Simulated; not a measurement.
# Tl4Zr2S6, a composed functional: a self-consistent calculation at fixed positions

Program: an electronic-structure code (development build), plane waves with its own PAW datasets. The cell is a slab in vacuum. It was generated, and needn't be a real material.

## Input

Lengths are in Å, energies in eV and positions fractional. Keys for the starting density, mixing and convergence are left out.

```yaml
crystal:
  lattice:
    - [3.692519, 0.0, 0.0]
    - [-0.484243, -10.667359, 0.0]
    - [0.0, 0.0, 24.27264378]
  atoms:
    - { symbol: Tl, position: [0.734023, 0.604414, 0.60690835] }
    - { symbol: Tl, position: [0.220491, 0.288731, 0.55893213] }
    - { symbol: Tl, position: [0.751002, 0.99692, 0.49677019] }
    - { symbol: Tl, position: [0.223864, 0.943522, 0.64981153] }
    - { symbol: Zr, position: [0.66923, 0.319255, 0.38787172] }
    - { symbol: Zr, position: [0.250365, 0.642116, 0.43461607] }
    - { symbol: S, position: [0.777753, 0.153133, 0.62697662] }
    - { symbol: S, position: [0.216322, 0.775967, 0.51792082] }
    - { symbol: S, position: [0.795973, 0.822036, 0.39935739] }
    - { symbol: S, position: [0.296878, 0.169911, 0.42420559] }
    - { symbol: S, position: [0.63527, 0.498858, 0.44977515] }
    - { symbol: S, position: [0.31145, 0.484747, 0.35018847] }
kpoints:
  mp_grid: { grid: [5, 2, 1], shift: [0.0, 0.5, 0.0] }
magnetization:
  spin_polarized: false
scf:
  occupations: { method: fermi_dirac, width: 0.0101 }
  lower_state_search: "off"
hamiltonian:
  pseudopotentials: { kind: paw }
  xc: { exchange: r2scan, correlation: pbe }
efield:
  axis: 3
  dipole_correction: true
basis:
  ecutwfc: 500
```

## Result

- Free energy: -59658.2871 eV per cell, -4971.5239 eV per atom (its zero depends on the PAW datasets)
- Energy extrapolated to zero smearing: -59658.2871 eV per cell
- Valence electrons: 112
- k-points at the start of the run: 5
- Spin: not polarised

Electrons near each atom are the smooth valence density's integral over a sphere (radii in Å: Tl 1.40, Zr 1.40, S 1.32). The spheres may overlap, only waves up to 11 Å⁻¹ are summed, and the values aren't ionic charges.

| Atom | Electrons |
|---|---|
| Tl 1 | 11.09 |
| Tl 2 | 11.17 |
| Tl 3 | 11.16 |
| Tl 4 | 11.13 |
| Zr 5 | 10.09 |
| Zr 6 | 10.07 |
| S 7 | 5.22 |
| S 8 | 5.28 |
| S 9 | 5.19 |
| S 10 | 5.45 |
| S 11 | 5.76 |
| S 12 | 5.40 |

Long-wave Fourier components of the smooth valence density, as the integral over the cell of the density times exp(-iG·r), in electrons:

| h k l | d, Å | Re | Im |
|---|---|---|---|
| 0 0 1 | 24.273 | -91.5 | 2.38 |
| 0 0 2 | 12.136 | 43.4 | -0.28 |
| 0 1 0 | 10.667 | -2.40 | -0.71 |
| 0 1 1 | 9.766 | -1.19 | 14.1 |
| 0 1 -1 | 9.766 | 5.68 | -13.2 |
| 0 0 3 | 8.091 | 2.99 | -6.10 |
| 0 1 2 | 8.012 | 1.98 | -15.0 |
| 0 1 -2 | 8.012 | -3.46 | 16.0 |
| 0 1 3 | 6.446 | -1.01 | 2.87 |
| 0 1 -3 | 6.446 | -6.64 | -7.34 |
| 0 0 4 | 6.068 | -25.3 | 11.9 |
| 0 2 0 | 5.334 | 1.49 | -1.99 |
| 0 1 4 | 5.274 | 1.25 | 11.4 |
| 0 1 -4 | 5.274 | 21.3 | -2.64 |

This state isn't known to be the ground state.
